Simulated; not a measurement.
# NaMnZr2H11, PBE: a self-consistent calculation at fixed positions

Program: an electronic-structure code (development build), plane waves with its own PAW datasets. The cell is a known structure type with other elements put in, then strained and with its atoms displaced. It was generated, and needn't be a real material.

## Input

Lengths are in Å, energies in eV and positions fractional. Keys for the starting density, mixing and convergence are left out.

```yaml
crystal:
  lattice:
    - [4.23341, 3.161851, 0.006911]
    - [4.220669, -3.144679, 0.018204]
    - [3.158855, 0.018072, -6.487181]
  atoms:
    - { symbol: Na, position: [0.005007, 0.994805, 0.990843] }
    - { symbol: Mn, position: [0.983275, 0.019372, 0.512505] }
    - { symbol: Zr, position: [0.526359, 0.474282, 0.758632] }
    - { symbol: Zr, position: [0.524382, 0.472993, 0.248812] }
    - { symbol: H, position: [0.519309, 0.502457, 0.504508] }
    - { symbol: H, position: [0.326253, 0.651539, 0.00719] }
    - { symbol: H, position: [0.672719, 0.349668, 0.990174] }
    - { symbol: H, position: [0.25268, 0.233962, 0.334006] }
    - { symbol: H, position: [0.706233, 0.739635, 0.673601] }
    - { symbol: H, position: [0.258103, 0.275117, 0.887303] }
    - { symbol: H, position: [0.7211, 0.762991, 0.0882] }
    - { symbol: H, position: [0.223341, 0.804198, 0.714596] }
    - { symbol: H, position: [0.195267, 0.799449, 0.30268] }
    - { symbol: H, position: [0.785543, 0.20138, 0.297061] }
    - { symbol: H, position: [0.820845, 0.183726, 0.689999] }
kpoints:
  mp_grid: { grid: [4, 4, 3], shift: [0.0, 0.0, 0.0] }
magnetization:
  spin_polarized: false
scf:
  occupations: { method: fermi_dirac }
  lower_state_search: "off"
hamiltonian:
  pseudopotentials: { kind: paw }
  xc: pbe
basis:
  ecutwfc: 420
```

## Result

- Free energy: -13923.6316 eV per cell, -928.2421 eV per atom (its zero depends on the PAW datasets)
- Energy extrapolated to zero smearing: -13923.5066 eV per cell
- Valence electrons: 59
- k-points at the start of the run: 26
- Spin: not polarised

Electrons near each atom are the smooth valence density's integral over a sphere (radii in Å: Na 1.40, Mn 1.40, Zr 1.40, H 0.66). The spheres may overlap, only waves up to 11 Å⁻¹ are summed, and the values aren't ionic charges.

| Atom | Electrons |
|---|---|
| Na 1 | 8.38 |
| Mn 2 | 14.10 |
| Zr 3 | 10.16 |
| Zr 4 | 10.01 |
| H 5 | 0.77 |
| H 6 | 0.65 |
| H 7 | 0.73 |
| H 8 | 0.67 |
| H 9 | 0.72 |
| H 10 | 0.72 |
| H 11 | 0.69 |
| H 12 | 0.64 |
| H 13 | 0.62 |
| H 14 | 0.74 |
| H 15 | 0.74 |

Long-wave Fourier components of the smooth valence density, as its integral over the cell times exp(-iG·r), in electrons:

| h k l | d, Å | Re | Im |
|---|---|---|---|
| 0 0 1 | 6.497 | -4.31 | 1.75 |
| 1 0 0 | 4.861 | 2.13 | 3.81 |
| 0 1 0 | 4.851 | 2.52 | -4.03 |
| 1 0 1 | 4.553 | -6.22 | -0.29 |
| 0 1 1 | 4.529 | -6.30 | 3.11 |
| 1 1 1 | 4.169 | -4.55 | 1.89 |
| 1 1 0 | 3.806 | 36.0 | -0.61 |
| 0 1 -1 | 3.458 | -4.63 | 0.66 |
| 1 0 -1 | 3.455 | -4.27 | -2.58 |
| 1 1 2 | 3.272 | 4.46 | -0.59 |
| 0 0 2 | 3.248 | 4.44 | -0.17 |
| 1 -1 0 | 3.153 | 29.5 | -1.43 |
| 1 0 2 | 3.138 | 29.9 | -1.77 |
| 0 1 2 | 3.125 | 29.0 | -0.58 |

This state isn't known to be the ground state.
